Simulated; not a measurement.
# Cd6Ir4, a composed functional: a self-consistent calculation at fixed positions

Program: an electronic-structure code (development build), plane waves with its own PAW datasets. The cell is a known structure type with other elements put in, at an estimated volume. It was generated, and needn't be a real material.

## Input

Lengths are in Å, energies in eV and positions fractional. Keys for the starting density, mixing and convergence are left out.

```yaml
crystal:
  lattice:
    - [5.91925, 0.0, 0.0]
    - [0.0, 5.91925, 0.0]
    - [0.0, 0.0, 5.91925]
  atoms:
    - { symbol: Cd, position: [0.0, 0.5, 0.5] }
    - { symbol: Cd, position: [0.0, 0.5, 0.0] }
    - { symbol: Cd, position: [0.5, 0.0, 0.5] }
    - { symbol: Cd, position: [0.0, 0.0, 0.5] }
    - { symbol: Cd, position: [0.5, 0.0, 0.0] }
    - { symbol: Cd, position: [0.5, 0.5, 0.0] }
    - { symbol: Ir, position: [0.25, 0.25, 0.25] }
    - { symbol: Ir, position: [0.25, 0.75, 0.75] }
    - { symbol: Ir, position: [0.75, 0.75, 0.25] }
    - { symbol: Ir, position: [0.75, 0.25, 0.75] }
kpoints:
  mp_grid: { grid: [2, 2, 2], shift: [0, 0, 0] }
magnetization:
  spin_polarized: false
scf:
  occupations: { method: fermi_dirac }
hamiltonian:
  pseudopotentials: { kind: paw }
  xc:
    exchange: pbe
    correlation: pbe
    exx: { coeff: 0.158, omega: 0.139 }
basis:
  ecutwfc: 420
```

## Result

The hybrid ran on the mesh above. Its free energy and density were then corrected to a 3×3×3 mesh, by adding the change that a PBE run showed between the two meshes.

- Free energy: -97274.4107 eV per cell, -9727.4411 eV per atom (its zero depends on the PAW datasets)
- Valence electrons: 188
- k-points at the start of the run: 4
- Spin: not polarised

Electrons near each atom are the smooth valence density's integral over a sphere (radii in Å: Cd 1.40, Ir 1.40). The spheres may overlap, only waves up to 11 Å⁻¹ are summed, and the values aren't ionic charges.

| Atom | Electrons |
|---|---|
| Cd 1 | 19.11 |
| Cd 2 | 19.11 |
| Cd 3 | 19.11 |
| Cd 4 | 19.11 |
| Cd 5 | 19.11 |
| Cd 6 | 19.11 |
| Ir 7 | 16.14 |
| Ir 8 | 16.14 |
| Ir 9 | 16.14 |
| Ir 10 | 16.14 |

Long-wave Fourier components of the smooth valence density, as its integral over the cell times exp(-iG·r), in electrons:

| h k l | d, Å | Re | Im |
|---|---|---|---|
| 0 1 1 | 4.186 | -31.9 | 0.00 |
| 0 1 -1 | 4.186 | -31.9 | 0.00 |
| 1 0 1 | 4.186 | -31.9 | 0.00 |
| 1 0 -1 | 4.186 | -31.9 | 0.00 |
| 1 1 0 | 4.186 | -31.9 | 0.00 |
| 1 -1 0 | 4.186 | -31.9 | 0.00 |
| 1 1 1 | 3.417 | 0.00 | 44.8 |
| 1 1 -1 | 3.417 | 0.00 | -44.8 |
| 1 -1 1 | 3.417 | 0.00 | -44.8 |
| 1 -1 -1 | 3.417 | 0.00 | 44.8 |
| 0 0 2 | 2.960 | 40.3 | 0.00 |
| 0 2 0 | 2.960 | 40.3 | 0.00 |
| 2 0 0 | 2.960 | 40.3 | 0.00 |
| 1 1 2 | 2.417 | -22.5 | 0.00 |

This state isn't known to be the ground state.
